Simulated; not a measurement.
# Tl8Zn4In4, a composed functional: a self-consistent calculation at fixed positions

Program: an electronic-structure code (development build), plane waves with its own PAW datasets. The cell is a known structure type with other elements put in, then strained and with its atoms displaced. It was generated, and needn't be a real material.

## Input

Lengths are in Å, energies in eV and positions fractional. Keys for the starting density, mixing and convergence are left out.

```yaml
crystal:
  lattice:
    - [6.818507, 0.001619, 0.127156]
    - [0.001912, 8.093064, -0.07721]
    - [0.121094, -0.062262, 6.32949]
  atoms:
    - { symbol: Tl, position: [0.050938, 0.11031, 0.341351] }
    - { symbol: Tl, position: [0.942222, 0.898899, 0.874584] }
    - { symbol: Tl, position: [0.44104, 0.630561, 0.865225] }
    - { symbol: Tl, position: [0.575088, 0.398551, 0.364103] }
    - { symbol: Zn, position: [0.087054, 0.642516, 0.004527] }
    - { symbol: Zn, position: [0.916229, 0.374485, 0.486147] }
    - { symbol: Zn, position: [0.427941, 0.096553, 0.50072] }
    - { symbol: Zn, position: [0.565665, 0.842847, 0.017446] }
    - { symbol: In, position: [0.069154, 0.13649, 0.994876] }
    - { symbol: In, position: [0.907552, 0.880505, 0.491396] }
    - { symbol: In, position: [0.426151, 0.62497, 0.507266] }
    - { symbol: In, position: [0.571692, 0.389459, 0.004057] }
    - { symbol: Tl, position: [0.123528, 0.636224, 0.381194] }
    - { symbol: Tl, position: [0.924041, 0.359917, 0.888556] }
    - { symbol: Tl, position: [0.427244, 0.157465, 0.88954] }
    - { symbol: Tl, position: [0.577111, 0.871043, 0.361038] }
kpoints:
  mp_grid: { grid: [3, 3, 3], shift: [0.0, 0.5, 0.0] }
magnetization:
  spin_polarized: false
scf:
  occupations: { method: gaussian, width: 0.1404 }
  lower_state_search: "off"
hamiltonian:
  pseudopotentials: { kind: paw }
  xc: { exchange: rpw86, correlation: pbe }
basis:
  ecutwfc: 420
```

## Result

- Free energy: -128153.5924 eV per cell, -8009.5995 eV per atom (its zero depends on the PAW datasets)
- Energy extrapolated to zero smearing: -128153.5657 eV per cell
- Valence electrons: 204
- k-points at the start of the run: 14
- Spin: not polarised

Electrons near each atom are the smooth valence density's integral over a sphere (radii in Å: Tl 1.40, Zn 1.40, In 1.40). The spheres may overlap, only waves up to 11 Å⁻¹ are summed, and the values aren't ionic charges.

| Atom | Electrons |
|---|---|
| Tl 1 | 11.96 |
| Tl 2 | 11.85 |
| Tl 3 | 12.11 |
| Tl 4 | 11.93 |
| Zn 5 | 11.56 |
| Zn 6 | 11.50 |
| Zn 7 | 11.58 |
| Zn 8 | 12.04 |
| In 9 | 12.80 |
| In 10 | 12.22 |
| In 11 | 12.69 |
| In 12 | 12.54 |
| Tl 13 | 11.84 |
| Tl 14 | 11.88 |
| Tl 15 | 11.78 |
| Tl 16 | 12.02 |

Long-wave Fourier components of the smooth valence density, as its integral over the cell times exp(-iG·r), in electrons:

| h k l | d, Å | Re | Im |
|---|---|---|---|
| 0 1 0 | 8.092 | -0.18 | 3.29 |
| 1 0 0 | 6.815 | -3.00 | -0.21 |
| 0 0 1 | 6.325 | 3.57 | -5.69 |
| 1 1 0 | 5.215 | 12.8 | -5.22 |
| 1 -1 0 | 5.210 | 4.97 | 7.49 |
| 0 1 -1 | 5.031 | -3.61 | -3.88 |
| 0 1 1 | 4.937 | 0.69 | -6.43 |
| 1 0 1 | 4.726 | 3.06 | -1.75 |
| 1 0 -1 | 4.551 | 0.70 | -1.60 |
| 1 -1 1 | 4.106 | 7.79 | -0.23 |
| 1 1 1 | 4.057 | 0.11 | -2.68 |
| 0 2 0 | 4.046 | -2.27 | 0.04 |
| 1 1 -1 | 3.992 | 2.53 | -2.75 |
| 1 -1 -1 | 3.942 | 3.53 | -3.20 |

This state isn't known to be the ground state.
